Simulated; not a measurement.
# Ba3P2O8, a composed functional: a self-consistent calculation at fixed positions

Program: an electronic-structure code (development build), plane waves with its own PAW datasets. The cell matches entry 1529460 of the Crystallography Open Database, at 1.014 times its volume per atom.

## Input

Lengths are in Å, energies in eV and positions fractional. Keys for the starting density, mixing and convergence are left out.

```yaml
crystal:
  lattice:
    - [2.81353692, 1.62439707, 7.02736834]
    - [-2.81353692, 1.62439707, 7.02736834]
    - [0.0, -3.24879413, 7.02736834]
  atoms:
    - { symbol: Ba, position: [0.0, 0.0, 0.0] }
    - { symbol: Ba, position: [0.2092, 0.2092, 0.2092] }
    - { symbol: Ba, position: [0.7908, 0.7908, 0.7908] }
    - { symbol: P, position: [0.4058, 0.4058, 0.4058] }
    - { symbol: P, position: [0.5942, 0.5942, 0.5942] }
    - { symbol: O, position: [0.33468, 0.33468, 0.33468] }
    - { symbol: O, position: [0.66532, 0.66532, 0.66532] }
    - { symbol: O, position: [0.28852, 0.7279, 0.28852] }
    - { symbol: O, position: [0.28852, 0.28852, 0.7279] }
    - { symbol: O, position: [0.7279, 0.28852, 0.28852] }
    - { symbol: O, position: [0.71148, 0.2721, 0.71148] }
    - { symbol: O, position: [0.2721, 0.71148, 0.71148] }
    - { symbol: O, position: [0.71148, 0.71148, 0.2721] }
kpoints:
  mp_grid: { grid: [4, 4, 4], shift: [0.0, 0.0, 0.0] }
magnetization:
  spin_polarized: false
scf:
  occupations: { method: fermi_dirac }
  lower_state_search: "off"
hamiltonian:
  pseudopotentials: { kind: paw }
  xc:
    exchange: { pbe: { weight: 1.0, kappa: 1.103, mu: 0.1778 } }
    correlation: pbe
basis:
  ecutwfc: 420
```

## Result

- Free energy: -23768.8041 eV per cell, -1828.3695 eV per atom (its zero depends on the PAW datasets)
- Energy extrapolated to zero smearing: -23768.8041 eV per cell
- Valence electrons: 88
- k-points at the start of the run: 13
- Spin: not polarised

Electrons near each atom are the smooth valence density's integral over a sphere (radii in Å: Ba 1.40, P 1.39, O 0.95). The spheres may overlap, only waves up to 11 Å⁻¹ are summed, and the values aren't ionic charges.

| Atom | Electrons |
|---|---|
| Ba 1 | 7.35 |
| Ba 2 | 7.37 |
| Ba 3 | 7.37 |
| P 4 | 9.86 |
| P 5 | 9.86 |
| O 6 | 5.91 |
| O 7 | 5.91 |
| O 8 | 5.88 |
| O 9 | 5.88 |
| O 10 | 5.88 |
| O 11 | 5.88 |
| O 12 | 5.88 |
| O 13 | 5.88 |

Long-wave Fourier components of the smooth valence density, as its integral over the cell times exp(-iG·r), in electrons:

| h k l | d, Å | Re | Im |
|---|---|---|---|
| 1 1 1 | 7.027 | -1.70 | 0.00 |
| 0 0 1 | 4.748 | -8.02 | 0.00 |
| 0 1 0 | 4.748 | -8.02 | 0.00 |
| 1 0 0 | 4.748 | -8.02 | 0.00 |
| 0 1 1 | 4.423 | 4.54 | 0.00 |
| 1 0 1 | 4.423 | 4.54 | 0.00 |
| 1 1 0 | 4.423 | 4.54 | 0.00 |
| 1 1 2 | 3.578 | -5.87 | 0.00 |
| 1 2 1 | 3.578 | -5.87 | 0.00 |
| 2 1 1 | 3.578 | -5.87 | 0.00 |
| 2 2 2 | 3.514 | -12.7 | 0.00 |
| 1 2 2 | 3.189 | 8.94 | 0.00 |
| 2 1 2 | 3.189 | 8.94 | 0.00 |
| 2 2 1 | 3.189 | 8.94 | 0.00 |

This state isn't known to be the ground state.
